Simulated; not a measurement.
# Ba2Br2F2, r2SCAN: a self-consistent calculation at fixed positions

Program: an electronic-structure code (development build), plane waves with its own PAW datasets. The cell is strained, with displaced atoms. It was generated, and needn't be a real material.

## Input

Lengths are in Å, energies in eV and positions fractional. Keys for the starting density, mixing and convergence are left out.

```yaml
crystal:
  lattice:
    - [4.457947, 0.013795, -0.014493]
    - [0.013795, 4.499491, -0.019254]
    - [-0.023922, -0.031781, 7.378583]
  atoms:
    - { symbol: Ba, position: [0.248989, 0.257734, 0.184455] }
    - { symbol: Ba, position: [0.753668, 0.747067, 0.805603] }
    - { symbol: Br, position: [0.255941, 0.245128, 0.650411] }
    - { symbol: Br, position: [0.735946, 0.748541, 0.350172] }
    - { symbol: F, position: [0.73684, 0.247291, 0.995143] }
    - { symbol: F, position: [0.246873, 0.760587, 0.998121] }
kpoints:
  mp_grid: { grid: [4, 4, 3], shift: [0.0, 0.5, 0.5] }
magnetization:
  spin_polarized: false
scf:
  occupations: { method: fermi_dirac }
  lower_state_search: "off"
hamiltonian:
  pseudopotentials: { kind: paw }
  xc: r2scan
basis:
  ecutwfc: 500
```

## Result

- Free energy: -19148.9452 eV per cell, -3191.4909 eV per atom (its zero depends on the PAW datasets)
- Energy extrapolated to zero smearing: -19148.9452 eV per cell
- Valence electrons: 48
- k-points at the start of the run: 24
- Spin: not polarised

Electrons near each atom are the smooth valence density's integral over a sphere (radii in Å: Ba 1.40, Br 1.40, F 0.96). The spheres may overlap, only waves up to 11 Å⁻¹ are summed, and the values aren't ionic charges.

| Atom | Electrons |
|---|---|
| Ba 1 | 7.34 |
| Ba 2 | 7.34 |
| Br 3 | 6.16 |
| Br 4 | 6.15 |
| F 5 | 6.74 |
| F 6 | 6.74 |

Long-wave Fourier components of the smooth valence density, as its integral over the cell times exp(-iG·r), in electrons:

| h k l | d, Å | Re | Im |
|---|---|---|---|
| 0 0 1 | 7.378 | 12.3 | 0.49 |
| 0 1 0 | 4.499 | 0.25 | 0.00 |
| 1 0 0 | 4.458 | -0.84 | -0.04 |
| 0 1 -1 | 3.856 | 2.63 | -0.59 |
| 0 1 1 | 3.827 | -1.92 | -0.03 |
| 1 0 -1 | 3.826 | 2.48 | -0.55 |
| 1 0 1 | 3.805 | -2.53 | -0.08 |
| 0 0 2 | 3.689 | 2.85 | 0.10 |
| 1 1 0 | 3.176 | -2.60 | 0.18 |
| 1 -1 0 | 3.157 | 2.48 | -0.78 |
| 1 1 -1 | 2.929 | 11.9 | 0.37 |
| 1 1 1 | 2.906 | 11.6 | 0.63 |
| 1 -1 1 | 2.904 | -11.1 | -0.97 |
| 1 -1 -1 | 2.901 | -12.3 | -0.68 |

This state isn't known to be the ground state.
